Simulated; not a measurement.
# EuMo6S8, PBE: a self-consistent calculation at fixed positions

Program: an electronic-structure code (development build), plane waves with its own PAW datasets. The cell is strained, with displaced atoms. It was generated, and needn't be a real material.

## Input

Lengths are in Å, energies in eV and positions fractional. Keys for the starting density, mixing and convergence are left out.

```yaml
crystal:
  lattice:
    - [6.491871, -0.005696, -0.00158]
    - [0.12924, 6.515373, -0.007177]
    - [0.13324, 0.125404, 6.537541]
  atoms:
    - { symbol: Eu, position: [0.025769, 0.994246, 0.027841] }
    - { symbol: Mo, position: [0.202739, 0.577638, 0.438586] }
    - { symbol: Mo, position: [0.439491, 0.228189, 0.564731] }
    - { symbol: Mo, position: [0.559172, 0.420566, 0.235439] }
    - { symbol: Mo, position: [0.791025, 0.426826, 0.567909] }
    - { symbol: Mo, position: [0.618742, 0.735901, 0.412357] }
    - { symbol: Mo, position: [0.401428, 0.617058, 0.797154] }
    - { symbol: S, position: [0.08893, 0.384969, 0.761858] }
    - { symbol: S, position: [0.741077, 0.136772, 0.375212] }
    - { symbol: S, position: [0.376712, 0.780907, 0.152531] }
    - { symbol: S, position: [0.839735, 0.573862, 0.270266] }
    - { symbol: S, position: [0.29711, 0.880916, 0.647832] }
    - { symbol: S, position: [0.674799, 0.251183, 0.918449] }
    - { symbol: S, position: [0.234646, 0.264089, 0.242421] }
    - { symbol: S, position: [0.73837, 0.733686, 0.745601] }
kpoints:
  mp_grid: { grid: [3, 3, 3], shift: [0.5, 0.5, 0.0] }
magnetization:
  spin_polarized: false
scf:
  occupations: { method: fermi_dirac }
  lower_state_search: "off"
hamiltonian:
  pseudopotentials: { kind: paw }
  xc: pbe
basis:
  ecutwfc: 420
```

## Result

- Free energy: -45719.1489 eV per cell, -3047.9433 eV per atom (its zero depends on the PAW datasets)
- Energy extrapolated to zero smearing: -45718.6432 eV per cell
- Valence electrons: 149
- k-points at the start of the run: 14
- Spin: not polarised

Electrons near each atom are the smooth valence density's integral over a sphere (radii in Å: Eu 1.40, Mo 1.40, S 1.32). The spheres may overlap, only waves up to 11 Å⁻¹ are summed, and the values aren't ionic charges.

| Atom | Electrons |
|---|---|
| Eu 1 | 14.71 |
| Mo 2 | 12.79 |
| Mo 3 | 12.78 |
| Mo 4 | 13.50 |
| Mo 5 | 13.42 |
| Mo 6 | 13.61 |
| Mo 7 | 13.03 |
| S 8 | 5.48 |
| S 9 | 5.69 |
| S 10 | 5.55 |
| S 11 | 6.53 |
| S 12 | 5.81 |
| S 13 | 5.35 |
| S 14 | 5.57 |
| S 15 | 5.66 |

Long-wave Fourier components of the smooth valence density, as its integral over the cell times exp(-iG·r), in electrons:

| h k l | d, Å | Re | Im |
|---|---|---|---|
| 0 0 1 | 6.538 | -24.3 | -5.25 |
| 0 1 0 | 6.514 | -27.5 | 1.58 |
| 1 0 0 | 6.489 | -21.0 | 1.69 |
| 0 1 1 | 4.657 | 22.2 | 1.44 |
| 1 0 1 | 4.652 | 22.9 | -4.98 |
| 1 1 0 | 4.641 | 21.1 | -6.91 |
| 0 1 -1 | 4.573 | 24.5 | 0.22 |
| 1 0 -1 | 4.561 | 11.1 | -6.76 |
| 1 -1 0 | 4.555 | 10.2 | -2.56 |
| 1 1 1 | 3.834 | 24.2 | -5.01 |
| 1 -1 1 | 3.740 | 10.1 | -6.04 |
| 1 1 -1 | 3.737 | 18.9 | -0.74 |
| 1 -1 -1 | 3.735 | 19.8 | 12.2 |
| 0 0 2 | 3.269 | 3.54 | 1.29 |

This state isn't known to be the ground state.
